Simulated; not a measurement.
# In2NbVO8, a composed functional: a self-consistent calculation at fixed positions

Program: an electronic-structure code (development build), plane waves with its own PAW datasets. The cell is a crystal's, with a point defect. It was generated, and needn't be a real material.

## Input

Lengths are in Å, energies in eV and positions fractional. Keys for the starting density, mixing and convergence are left out.

```yaml
crystal:
  lattice:
    - [5.053496, 0.195232, 0.169532]
    - [0.219025, 5.695164, -0.015118]
    - [0.065652, -0.016284, 5.069537]
  atoms:
    - { symbol: In, position: [0.242324, 0.382489, 0.546557] }
    - { symbol: In, position: [0.733472, 0.684216, 0.510631] }
    - { symbol: Nb, position: [0.223146, 0.826742, 0.990092] }
    - { symbol: V, position: [0.698602, 0.18332, 0.00364] }
    - { symbol: O, position: [0.894906, 0.390467, 0.247618] }
    - { symbol: O, position: [0.581651, 0.368927, 0.69438] }
    - { symbol: O, position: [0.093945, 0.649864, 0.67957] }
    - { symbol: O, position: [0.39181, 0.629261, 0.223955] }
    - { symbol: O, position: [0.446502, 0.127604, 0.207716] }
    - { symbol: O, position: [0.055739, 0.123827, 0.78632] }
    - { symbol: O, position: [0.563179, 0.874394, 0.786999] }
    - { symbol: O, position: [0.922992, 0.902771, 0.267271] }
kpoints:
  mp_grid: { grid: [4, 3, 4], shift: [0.5, 0.5, 0.5] }
magnetization:
  spin_polarized: false
scf:
  occupations: { method: gaussian, width: 0.0179 }
  lower_state_search: "off"
hamiltonian:
  pseudopotentials: { kind: paw }
  xc: { exchange: { b88: 0.72, rpbe: 0.28 }, correlation: lyp }
basis:
  ecutwfc: 420
```

## Result

- Free energy: -23259.7837 eV per cell, -1938.3153 eV per atom (its zero depends on the PAW datasets)
- Energy extrapolated to zero smearing: -23259.7837 eV per cell
- Valence electrons: 100
- k-points at the start of the run: 24
- Spin: not polarised

Electrons near each atom are the smooth valence density's integral over a sphere (radii in Å: In 1.40, Nb 1.40, V 1.40, O 0.95). The spheres may overlap, only waves up to 11 Å⁻¹ are summed, and the values aren't ionic charges.

| Atom | Electrons |
|---|---|
| In 1 | 12.31 |
| In 2 | 11.99 |
| Nb 3 | 11.79 |
| V 4 | 13.02 |
| O 5 | 5.56 |
| O 6 | 5.75 |
| O 7 | 5.95 |
| O 8 | 5.76 |
| O 9 | 5.73 |
| O 10 | 5.67 |
| O 11 | 5.80 |
| O 12 | 5.69 |

Long-wave Fourier components of the smooth valence density, as its integral over the cell times exp(-iG·r), in electrons:

| h k l | d, Å | Re | Im |
|---|---|---|---|
| 0 1 0 | 5.682 | -1.82 | 1.82 |
| 0 0 1 | 5.064 | 0.34 | 3.19 |
| 1 0 0 | 5.040 | -2.54 | 0.99 |
| 1 1 0 | 3.924 | 4.68 | 6.97 |
| 0 1 -1 | 3.798 | 21.1 | -3.85 |
| 0 1 1 | 3.764 | 21.3 | -5.88 |
| 1 0 1 | 3.659 | -0.35 | -0.23 |
| 1 -1 0 | 3.634 | -4.22 | 0.28 |
| 1 0 -1 | 3.491 | -6.88 | -0.01 |
| 1 1 1 | 3.148 | 22.4 | -3.59 |
| 1 1 -1 | 3.057 | 21.4 | -0.10 |
| 1 -1 1 | 3.009 | -25.5 | -0.42 |
| 1 -1 -1 | 2.899 | -21.8 | -5.62 |
| 0 2 0 | 2.841 | -12.7 | 1.03 |

This state isn't known to be the ground state.
